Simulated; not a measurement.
# Ce3GaBr3, revPBE: a self-consistent calculation at fixed positions

Program: an electronic-structure code (development build), plane waves with its own PAW datasets. The cell is strained, with displaced atoms. It was generated, and needn't be a real material.

## Input

Lengths are in Å, energies in eV and positions fractional. Keys for the starting density, mixing and convergence are left out.

```yaml
crystal:
  lattice:
    - [5.792604, -0.014917, 0.209253]
    - [-0.014917, 5.926072, 0.071907]
    - [0.209253, 0.071907, 5.947502]
  atoms:
    - { symbol: Ce, position: [0.469669, 0.520219, 0.978368] }
    - { symbol: Ce, position: [0.999801, 0.503644, 0.534412] }
    - { symbol: Ce, position: [0.525994, 0.00365, 0.479018] }
    - { symbol: Ga, position: [0.491, 0.488907, 0.477367] }
    - { symbol: Br, position: [0.48651, 0.98922, 0.988368] }
    - { symbol: Br, position: [0.987286, 0.502091, 0.023167] }
    - { symbol: Br, position: [0.977313, 0.03596, 0.491583] }
kpoints:
  mp_grid: { grid: [3, 3, 3], shift: [0.5, 0.0, 0.0] }
magnetization:
  spin_polarized: false
scf:
  occupations: { method: fermi_dirac }
  lower_state_search: "off"
hamiltonian:
  pseudopotentials: { kind: paw }
  xc: revpbe
basis:
  ecutwfc: 420
```

## Result

- Free energy: -31905.0253 eV per cell, -4557.8608 eV per atom (its zero depends on the PAW datasets)
- Energy extrapolated to zero smearing: -31904.6190 eV per cell
- Valence electrons: 70
- k-points at the start of the run: 14
- Spin: not polarised

Electrons near each atom are the smooth valence density's integral over a sphere (radii in Å: Ce 1.40, Ga 1.40, Br 1.40). The spheres may overlap, only waves up to 11 Å⁻¹ are summed, and the values aren't ionic charges.

| Atom | Electrons |
|---|---|
| Ce 1 | 9.41 |
| Ce 2 | 9.41 |
| Ce 3 | 9.43 |
| Ga 4 | 12.23 |
| Br 5 | 6.21 |
| Br 6 | 6.23 |
| Br 7 | 6.26 |

Long-wave Fourier components of the smooth valence density, as its integral over the cell times exp(-iG·r), in electrons:

| h k l | d, Å | Re | Im |
|---|---|---|---|
| 0 0 1 | 5.935 | -15.2 | -0.35 |
| 0 1 0 | 5.925 | -15.5 | -0.46 |
| 1 0 0 | 5.782 | -15.1 | -0.15 |
| 1 0 1 | 4.297 | -0.39 | -0.82 |
| 0 1 1 | 4.245 | -1.10 | 1.86 |
| 1 -1 0 | 4.151 | -1.18 | 4.07 |
| 0 1 -1 | 4.143 | -0.21 | 4.14 |
| 1 1 0 | 4.125 | -0.49 | 1.91 |
| 1 0 -1 | 4.001 | -0.55 | -4.20 |
| 1 1 1 | 3.500 | -3.36 | -3.60 |
| 1 -1 1 | 3.457 | -3.81 | -1.53 |
| 1 -1 -1 | 3.349 | -3.67 | 0.61 |
| 1 1 -1 | 3.284 | -3.93 | -1.40 |
| 0 0 2 | 2.967 | 29.7 | 2.86 |

This state isn't known to be the ground state.
